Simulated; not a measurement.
# RuNi, PBE: a self-consistent calculation at fixed positions

Program: an electronic-structure code (development build), plane waves with its own PAW datasets. The cell is a known structure type with other elements put in, then strained and with its atoms displaced. It was generated, and needn't be a real material.

## Input

Lengths are in Å, energies in eV and positions fractional. Keys for the starting density, mixing and convergence are left out.

```yaml
crystal:
  lattice:
    - [2.963991, -0.001705, 0.007074]
    - [-0.001705, 2.939773, -0.005214]
    - [0.007074, -0.005214, 2.963799]
  atoms:
    - { symbol: Ru, position: [0.477521, 0.493117, 0.500901] }
    - { symbol: Ni, position: [0.996557, 0.008447, 0.973334] }
kpoints:
  mp_grid: { grid: [6, 6, 6], shift: [0.5, 0.0, 0.0] }
magnetization:
  spin_polarized: false
scf:
  occupations: { method: fermi_dirac }
  lower_state_search: "off"
hamiltonian:
  pseudopotentials: { kind: paw }
  xc: pbe
basis:
  ecutwfc: 420
```

## Result

- Free energy: -11717.8493 eV per cell, -5858.9246 eV per atom (its zero depends on the PAW datasets)
- Energy extrapolated to zero smearing: -11717.8039 eV per cell
- Valence electrons: 34
- k-points at the start of the run: 108
- Spin: not polarised

Electrons near each atom are the smooth valence density's integral over a sphere (radii in Å: Ru 1.40, Ni 1.38). The spheres may overlap, only waves up to 11 Å⁻¹ are summed, and the values aren't ionic charges.

| Atom | Electrons |
|---|---|
| Ru 1 | 15.27 |
| Ni 2 | 17.95 |

Long-wave Fourier components of the smooth valence density, as its integral over the cell times exp(-iG·r), in electrons:

| h k l | d, Å | Re | Im |
|---|---|---|---|
| 1 0 0 | 2.964 | 4.11 | -1.05 |
| 0 0 1 | 2.964 | 3.82 | 2.32 |
| 0 1 0 | 2.940 | 4.02 | -1.13 |
| 1 0 1 | 2.101 | 16.8 | 2.88 |
| 0 1 -1 | 2.091 | 16.7 | -2.07 |
| 1 0 -1 | 2.091 | 16.8 | -0.68 |
| 1 -1 0 | 2.088 | 16.9 | 1.41 |
| 1 1 0 | 2.086 | 16.8 | 0.78 |
| 0 1 1 | 2.083 | 16.8 | 1.46 |
| 1 -1 1 | 1.712 | 4.51 | 1.77 |
| 1 1 1 | 1.706 | 4.74 | 0.47 |
| 1 1 -1 | 1.705 | 4.66 | -2.58 |
| 1 -1 -1 | 1.702 | 4.74 | -1.27 |
| 2 0 0 | 1.482 | 10.6 | 1.17 |

This state isn't known to be the ground state.
